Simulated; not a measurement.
# C4B2N2, r2SCAN: a self-consistent calculation at fixed positions

Program: an electronic-structure code (development build), plane waves with its own PAW datasets. The cell matches entry 1525962 of the Crystallography Open Database, at 0.988 times its volume per atom.

## Input

Lengths are in Å, energies in eV and positions fractional. Keys for the starting density, mixing and convergence are left out.

```yaml
crystal:
  lattice:
    - [3.539375, 0.0, 0.0]
    - [0.0, 3.584195, 0.0]
    - [0.0, 0.0, 3.538578]
  atoms:
    - { symbol: C, position: [0.5, 0.255, 0.25] }
    - { symbol: C, position: [0.5, 0.745, 0.75] }
    - { symbol: B, position: [0.0, 0.748, 0.25] }
    - { symbol: B, position: [0.0, 0.252, 0.75] }
    - { symbol: "N", position: [0.258, 0.0, 0.0] }
    - { symbol: "N", position: [0.742, 0.0, 0.5] }
    - { symbol: C, position: [0.742, 0.5, 0.0] }
    - { symbol: C, position: [0.258, 0.5, 0.5] }
kpoints:
  mp_grid: { grid: [5, 5, 5], shift: [0.0, 0.5, 0.0] }
magnetization:
  spin_polarized: false
scf:
  occupations: { method: fermi_dirac }
  lower_state_search: "off"
hamiltonian:
  pseudopotentials: { kind: paw }
  xc: r2scan
basis:
  ecutwfc: 500
```

## Result

- Free energy: -2090.3886 eV per cell, -261.2986 eV per atom (its zero depends on the PAW datasets)
- Energy extrapolated to zero smearing: -2090.3886 eV per cell
- Valence electrons: 32
- k-points at the start of the run: 27
- Spin: not polarised

Electrons near each atom are the smooth valence density's integral over a sphere (radii in Å: C 1.06, B 1.15, N 1.02). The spheres may overlap, only waves up to 11 Å⁻¹ are summed, and the values aren't ionic charges.

| Atom | Electrons |
|---|---|
| C 1 | 4.70 |
| C 2 | 4.70 |
| B 3 | 4.45 |
| B 4 | 4.45 |
| N 5 | 5.53 |
| N 6 | 5.53 |
| C 7 | 4.87 |
| C 8 | 4.87 |

Long-wave Fourier components of the smooth valence density, as the integral over the cell of the density times exp(-iG·r), in electrons:

| h k l | d, Å | Re | Im |
|---|---|---|---|
| 0 1 0 | 3.584 | 1.48 | 0.00 |
| 1 0 0 | 3.539 | -2.29 | 0.00 |
| 1 1 0 | 2.518 | -0.05 | 0.00 |
| 1 -1 0 | 2.518 | -0.05 | 0.00 |
| 0 1 1 | 2.518 | -1.36 | 0.00 |
| 0 1 -1 | 2.518 | 1.36 | 0.00 |
| 1 0 1 | 2.502 | 0.00 | -1.59 |
| 1 0 -1 | 2.502 | 0.00 | -1.59 |
| 1 1 1 | 2.052 | 3.88 | -7.37 |
| 1 1 -1 | 2.052 | -3.88 | -7.37 |
| 1 -1 1 | 2.052 | -3.88 | -7.37 |
| 1 -1 -1 | 2.052 | 3.88 | -7.37 |
| 0 2 0 | 1.792 | 2.86 | 0.00 |
| 2 0 0 | 1.770 | -2.84 | 0.00 |

This state isn't known to be the ground state.
